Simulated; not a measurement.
# P2Br10, PBE: a self-consistent calculation at fixed positions

Program: an electronic-structure code (development build), plane waves with its own PAW datasets. The cell is a known structure type with other elements put in, then strained and with its atoms displaced. It was generated, and needn't be a real material.

## Input

Lengths are in Å, energies in eV and positions fractional. Keys for the starting density, mixing and convergence are left out.

```yaml
crystal:
  lattice:
    - [7.47208, 0.006756, -0.000876]
    - [0.007272, 7.886531, -0.009661]
    - [-0.000773, -0.00792, 6.617024]
  atoms:
    - { symbol: P, position: [0.726077, 0.244493, 0.153955] }
    - { symbol: P, position: [0.274063, 0.754653, 0.843421] }
    - { symbol: Br, position: [0.791488, 0.003418, 0.165583] }
    - { symbol: Br, position: [0.721762, 0.541055, 0.19668] }
    - { symbol: Br, position: [0.204978, 0.04343, 0.823349] }
    - { symbol: Br, position: [0.263675, 0.463651, 0.835356] }
    - { symbol: Br, position: [0.516843, 0.259783, 0.339891] }
    - { symbol: Br, position: [0.031059, 0.229582, 0.345194] }
    - { symbol: Br, position: [0.993334, 0.7679, 0.665306] }
    - { symbol: Br, position: [0.51774, 0.745318, 0.640486] }
    - { symbol: Br, position: [0.74812, 0.238997, 0.824309] }
    - { symbol: Br, position: [0.288685, 0.764527, 0.191403] }
kpoints:
  mp_grid: { grid: [3, 3, 3], shift: [0.5, 0.0, 0.0] }
magnetization:
  spin_polarized: false
scf:
  occupations: { method: fermi_dirac }
  lower_state_search: "off"
hamiltonian:
  pseudopotentials: { kind: paw }
  xc: pbe
basis:
  ecutwfc: 420
```

## Result

- Free energy: -29342.1955 eV per cell, -2445.1830 eV per atom (its zero depends on the PAW datasets)
- Energy extrapolated to zero smearing: -29342.1441 eV per cell
- Valence electrons: 80
- k-points at the start of the run: 14
- Spin: not polarised

Electrons near each atom are the smooth valence density's integral over a sphere (radii in Å: P 1.39, Br 1.40). The spheres may overlap, only waves up to 11 Å⁻¹ are summed, and the values aren't ionic charges.

| Atom | Electrons |
|---|---|
| P 1 | 5.66 |
| P 2 | 4.75 |
| Br 3 | 6.44 |
| Br 4 | 6.08 |
| Br 5 | 6.07 |
| Br 6 | 6.08 |
| Br 7 | 6.33 |
| Br 8 | 6.00 |
| Br 9 | 6.02 |
| Br 10 | 6.05 |
| Br 11 | 6.12 |
| Br 12 | 6.02 |

Long-wave Fourier components of the smooth valence density, as its integral over the cell times exp(-iG·r), in electrons:

| h k l | d, Å | Re | Im |
|---|---|---|---|
| 0 1 0 | 7.886 | 2.19 | -1.61 |
| 1 0 0 | 7.472 | -0.94 | 0.44 |
| 0 0 1 | 6.617 | 6.48 | -0.71 |
| 1 1 0 | 5.429 | 17.7 | -1.75 |
| 1 -1 0 | 5.419 | -6.40 | 1.75 |
| 0 1 -1 | 5.075 | 10.3 | -1.95 |
| 0 1 1 | 5.063 | -8.99 | -1.16 |
| 1 0 -1 | 4.954 | -12.5 | -2.47 |
| 1 0 1 | 4.953 | 12.7 | 1.99 |
| 1 1 -1 | 4.201 | 8.13 | 2.94 |
| 1 -1 1 | 4.196 | -5.21 | 1.92 |
| 1 1 1 | 4.193 | 4.77 | -0.22 |
| 1 -1 -1 | 4.189 | -4.74 | 0.18 |
| 0 2 0 | 3.943 | -13.7 | -2.40 |

This state isn't known to be the ground state.
